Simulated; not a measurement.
# Pd12Lu4B4, PBE: a self-consistent calculation at fixed positions

Program: an electronic-structure code (development build), plane waves with its own PAW datasets. The cell is strained, with displaced atoms. It was generated, and needn't be a real material.

## Input

Lengths are in Å, energies in eV and positions fractional. Keys for the starting density, mixing and convergence are left out.

```yaml
crystal:
  lattice:
    - [8.06359, -0.152827, -0.162659]
    - [-0.152827, 8.183365, -0.101494]
    - [-0.081329, -0.050747, 4.046634]
  atoms:
    - { symbol: Pd, position: [0.992688, 0.274952, 0.539176] }
    - { symbol: Pd, position: [0.012775, 0.757012, 0.522382] }
    - { symbol: Pd, position: [0.511649, 0.25508, 0.478743] }
    - { symbol: Pd, position: [0.51071, 0.743262, 0.449421] }
    - { symbol: Pd, position: [0.256223, 0.014536, 0.492728] }
    - { symbol: Pd, position: [0.267513, 0.512087, 0.52945] }
    - { symbol: Pd, position: [0.762052, 0.015603, 0.454552] }
    - { symbol: Pd, position: [0.728198, 0.482603, 0.507718] }
    - { symbol: Pd, position: [0.264523, 0.239074, 0.007036] }
    - { symbol: Pd, position: [0.275664, 0.753164, 0.04701] }
    - { symbol: Pd, position: [0.722318, 0.24319, 0.963544] }
    - { symbol: Pd, position: [0.75783, 0.73049, 0.005239] }
    - { symbol: Lu, position: [0.00808, 0.004282, 0.984028] }
    - { symbol: Lu, position: [0.981398, 0.52402, 0.971352] }
    - { symbol: Lu, position: [0.493946, 0.008107, 0.962842] }
    - { symbol: Lu, position: [0.504864, 0.500813, 0.006664] }
    - { symbol: B, position: [0.239539, 0.237466, 0.489911] }
    - { symbol: B, position: [0.250054, 0.736364, 0.51335] }
    - { symbol: B, position: [0.765091, 0.256701, 0.528566] }
    - { symbol: B, position: [0.752896, 0.752114, 0.511184] }
kpoints:
  mp_grid: { grid: [3, 3, 5], shift: [0.0, 0.0, 0.0] }
magnetization:
  spin_polarized: false
scf:
  occupations: { method: fermi_dirac }
  lower_state_search: "off"
hamiltonian:
  pseudopotentials: { kind: paw }
  xc: pbe
basis:
  ecutwfc: 420
```

## Result

- Free energy: -143231.5939 eV per cell, -7161.5797 eV per atom (its zero depends on the PAW datasets)
- Energy extrapolated to zero smearing: -143231.4379 eV per cell
- Valence electrons: 328
- k-points at the start of the run: 23
- Spin: not polarised

Electrons near each atom are the smooth valence density's integral over a sphere (radii in Å: Pd 1.40, Lu 1.40, B 1.15). The spheres may overlap, only waves up to 11 Å⁻¹ are summed, and the values aren't ionic charges.

| Atom | Electrons |
|---|---|
| Pd 1 | 17.95 |
| Pd 2 | 17.88 |
| Pd 3 | 17.92 |
| Pd 4 | 17.93 |
| Pd 5 | 17.93 |
| Pd 6 | 17.84 |
| Pd 7 | 17.75 |
| Pd 8 | 18.02 |
| Pd 9 | 17.85 |
| Pd 10 | 17.93 |
| Pd 11 | 18.01 |
| Pd 12 | 17.89 |
| Lu 13 | 23.01 |
| Lu 14 | 23.11 |
| Lu 15 | 23.16 |
| Lu 16 | 23.26 |
| B 17 | 3.73 |
| B 18 | 3.91 |
| B 19 | 4.42 |
| B 20 | 3.51 |

Long-wave Fourier components of the smooth valence density, as its integral over the cell times exp(-iG·r), in electrons:

| h k l | d, Å | Re | Im |
|---|---|---|---|
| 0 1 0 | 8.177 | -2.87 | -1.82 |
| 1 0 0 | 8.054 | -9.56 | 3.07 |
| 1 -1 0 | 5.851 | -0.49 | -14.1 |
| 1 1 0 | 5.631 | 8.28 | -2.09 |
| 0 2 0 | 4.088 | 15.0 | -14.8 |
| 0 0 1 | 4.043 | 15.9 | 5.71 |
| 2 0 0 | 4.027 | 17.3 | 4.26 |
| 1 -2 0 | 3.704 | 3.59 | -1.29 |
| 1 0 -1 | 3.674 | -0.55 | -12.0 |
| 2 -1 0 | 3.669 | 2.82 | -4.36 |
| 0 1 -1 | 3.663 | -6.93 | 8.13 |
| 1 2 0 | 3.591 | -0.43 | 0.51 |
| 0 1 1 | 3.587 | 12.3 | 0.37 |
| 2 1 0 | 3.559 | -7.84 | 3.83 |

This state isn't known to be the ground state.
